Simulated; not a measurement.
# NiO2N2H6, PBE: a self-consistent calculation at fixed positions

Program: an electronic-structure code (development build), plane waves with its own PAW datasets. The system is an isolated atom, molecule or cluster in a periodic box.

## Input

Lengths are in Å, energies in eV and positions fractional. Keys for the starting density, mixing and convergence are left out.

```yaml
crystal:
  lattice:
    - [15.034879, 0.0, 0.0]
    - [0.0, 15.034879, 0.0]
    - [0.0, 0.0, 15.034879]
  atoms:
    - { symbol: Ni, position: [0.5, 0.5, 0.5], spin: 2 }
    - { symbol: O, position: [0.562526509, 0.562526509, 0.562526509] }
    - { symbol: O, position: [0.562526509, 0.437473491, 0.437473491] }
    - { symbol: "N", position: [0.427624063, 0.572375937, 0.427624063] }
    - { symbol: H, position: [0.38768382, 0.61231618, 0.465202308] }
    - { symbol: H, position: [0.465202308, 0.61231618, 0.38768382] }
    - { symbol: H, position: [0.38768382, 0.534797692, 0.38768382] }
    - { symbol: "N", position: [0.427624063, 0.427624063, 0.572375937] }
    - { symbol: H, position: [0.439362812, 0.439362812, 0.638155676] }
    - { symbol: H, position: [0.361844324, 0.439362812, 0.560637188] }
    - { symbol: H, position: [0.439362812, 0.361844324, 0.560637188] }
kpoints:
  mp_grid: { grid: [1, 1, 1], shift: [0.0, 0.0, 0.0] }
magnetization:
  spin_polarized: true
scf:
  occupations: { method: fermi_dirac, width: 0.0542 }
hamiltonian:
  pseudopotentials: { kind: paw }
  xc: pbe
basis:
  ecutwfc: 420
```

## Result

- Free energy: -7833.6880 eV per cell, -712.1535 eV per atom (its zero depends on the PAW datasets)
- Energy extrapolated to zero smearing: -7833.6870 eV per cell
- Valence electrons: 46
- k-points at the start of the run: 1
- Spin: collinear
- Total spin moment of the cell: about 4.0 μB

Electrons near each atom are the smooth valence density's integral over a sphere (radii in Å: Ni 1.38, O 0.95, N 1.02, H 0.66). The spheres may overlap, only waves up to 11 Å⁻¹ are summed, and the values aren't ionic charges. The spin moments are the program's own, from other spheres that don't overlap.

| Atom | Electrons | Spin moment, μB |
|---|---|---|
| Ni 1 | 19.81 | 1.62 |
| O 2 | 5.56 | 0.74 |
| O 3 | 5.56 | 0.74 |
| N 4 | 5.54 | 0.03 |
| H 5 | 0.95 | 0.00 |
| H 6 | 0.95 | 0.00 |
| H 7 | 0.95 | 0.00 |
| N 8 | 5.54 | 0.03 |
| H 9 | 0.95 | 0.00 |
| H 10 | 0.96 | 0.00 |
| H 11 | 0.95 | 0.00 |

Long-wave Fourier components of the smooth valence density, as its integral over the cell times exp(-iG·r), in electrons:

| h k l | d, Å | Re | Im |
|---|---|---|---|
| 0 0 1 | 15.035 | -42.5 | 0.00 |
| 0 1 0 | 15.035 | -42.5 | 0.00 |
| 1 0 0 | 15.035 | -42.5 | -2.10 |
| 0 1 1 | 10.631 | 40.5 | 0.00 |
| 0 1 -1 | 10.631 | 38.1 | 0.01 |
| 1 0 1 | 10.631 | 39.3 | 1.63 |
| 1 0 -1 | 10.631 | 39.3 | 1.64 |
| 1 1 0 | 10.631 | 39.3 | 1.64 |
| 1 -1 0 | 10.631 | 39.3 | 1.63 |
| 1 1 1 | 8.680 | -37.5 | -3.27 |
| 1 1 -1 | 8.680 | -35.6 | 0.78 |
| 1 -1 1 | 8.680 | -35.6 | 0.82 |
| 1 -1 -1 | 8.680 | -37.5 | -3.27 |
| 0 0 2 | 7.517 | 33.3 | 0.02 |

This state isn't known to be the ground state.
